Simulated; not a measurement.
# Ba2CaOsO6, a composed functional: a self-consistent calculation at fixed positions

Program: an electronic-structure code (development build), plane waves with its own PAW datasets. The cell is a slab in vacuum. It was generated, and needn't be a real material.

## Input

Lengths are in Å, energies in eV and positions fractional. Keys for the starting density, mixing and convergence are left out.

```yaml
crystal:
  lattice:
    - [5.880436, 0.0, 0.0]
    - [2.89081, -5.100559, 0.0]
    - [0.0, 0.0, 20.64084967]
  atoms:
    - { symbol: Ba, position: [0.480954, 0.439636, 0.52753162] }
    - { symbol: Ba, position: [0.789998, 0.788857, 0.41180475] }
    - { symbol: Ca, position: [0.808034, 0.776047, 0.58819525] }
    - { symbol: Os, position: [0.131391, 0.117226, 0.46903427], spin: 2.22 }
    - { symbol: O, position: [0.276558, 0.282924, 0.41558907] }
    - { symbol: O, position: [0.442884, 0.961252, 0.52517474] }
    - { symbol: O, position: [0.976205, 0.954803, 0.52327667] }
    - { symbol: O, position: [0.81343, 0.283805, 0.41572132] }
    - { symbol: O, position: [0.981718, 0.425434, 0.52498633] }
    - { symbol: O, position: [0.286188, 0.812635, 0.41412027] }
kpoints:
  mp_grid: { grid: [4, 4, 1], shift: [0.5, 0.0, 0.0] }
magnetization:
  spin_polarized: true
scf:
  occupations: { method: fermi_dirac }
hamiltonian:
  pseudopotentials: { kind: paw }
  xc:
    exchange: { pbe: { weight: 1.0, kappa: 0.635, mu: 0.1382 } }
    correlation: { pbe: { weight: 1.0, beta: 0.0509 } }
efield:
  axis: 3
  dipole_correction: true
basis:
  ecutwfc: 420
```

## Result

- Free energy: -28181.6583 eV per cell, -2818.1658 eV per atom (its zero depends on the PAW datasets)
- Energy extrapolated to zero smearing: -28181.5498 eV per cell
- Valence electrons: 82
- k-points at the start of the run: 8
- Spin: collinear
- Total spin moment of the cell: about -1.5 μB

Electrons near each atom are the smooth valence density's integral over a sphere (radii in Å: Ba 1.40, Ca 1.40, Os 1.40, O 0.95). The spheres may overlap, only waves up to 11 Å⁻¹ are summed, and the values aren't ionic charges. The spin moments are the program's own, from other spheres that don't overlap.

| Atom | Electrons | Spin moment, μB |
|---|---|---|
| Ba 1 | 7.33 | -0.01 |
| Ba 2 | 7.31 | -0.01 |
| Ca 3 | 8.63 | -0.01 |
| Os 4 | 15.56 | -0.48 |
| O 5 | 5.56 | -0.09 |
| O 6 | 5.64 | -0.02 |
| O 7 | 5.66 | -0.02 |
| O 8 | 5.55 | -0.08 |
| O 9 | 5.66 | -0.02 |
| O 10 | 5.56 | -0.08 |

Long-wave Fourier components of the smooth valence density, as its integral over the cell times exp(-iG·r), in electrons:

| h k l | d, Å | Re | Im |
|---|---|---|---|
| 0 0 1 | 20.641 | -74.8 | -7.77 |
| 0 0 2 | 10.320 | 56.1 | 12.7 |
| 0 0 3 | 6.880 | -32.2 | -12.7 |
| 0 0 4 | 5.160 | 10.3 | 8.01 |
| 1 0 0 | 5.116 | 12.2 | -2.92 |
| 0 1 0 | 5.101 | 11.7 | -2.46 |
| 1 1 0 | 5.073 | -6.70 | -10.9 |
| 1 0 1 | 4.966 | -16.4 | 2.66 |
| 1 0 -1 | 4.966 | -6.39 | 5.02 |
| 0 1 1 | 4.952 | -15.9 | 1.56 |
| 0 1 -1 | 4.952 | -6.23 | 5.40 |
| 1 1 1 | 4.927 | 0.58 | 8.55 |
| 1 1 -1 | 4.927 | 10.4 | 13.3 |
| 1 0 2 | 4.584 | 18.1 | -3.80 |

This state isn't known to be the ground state.
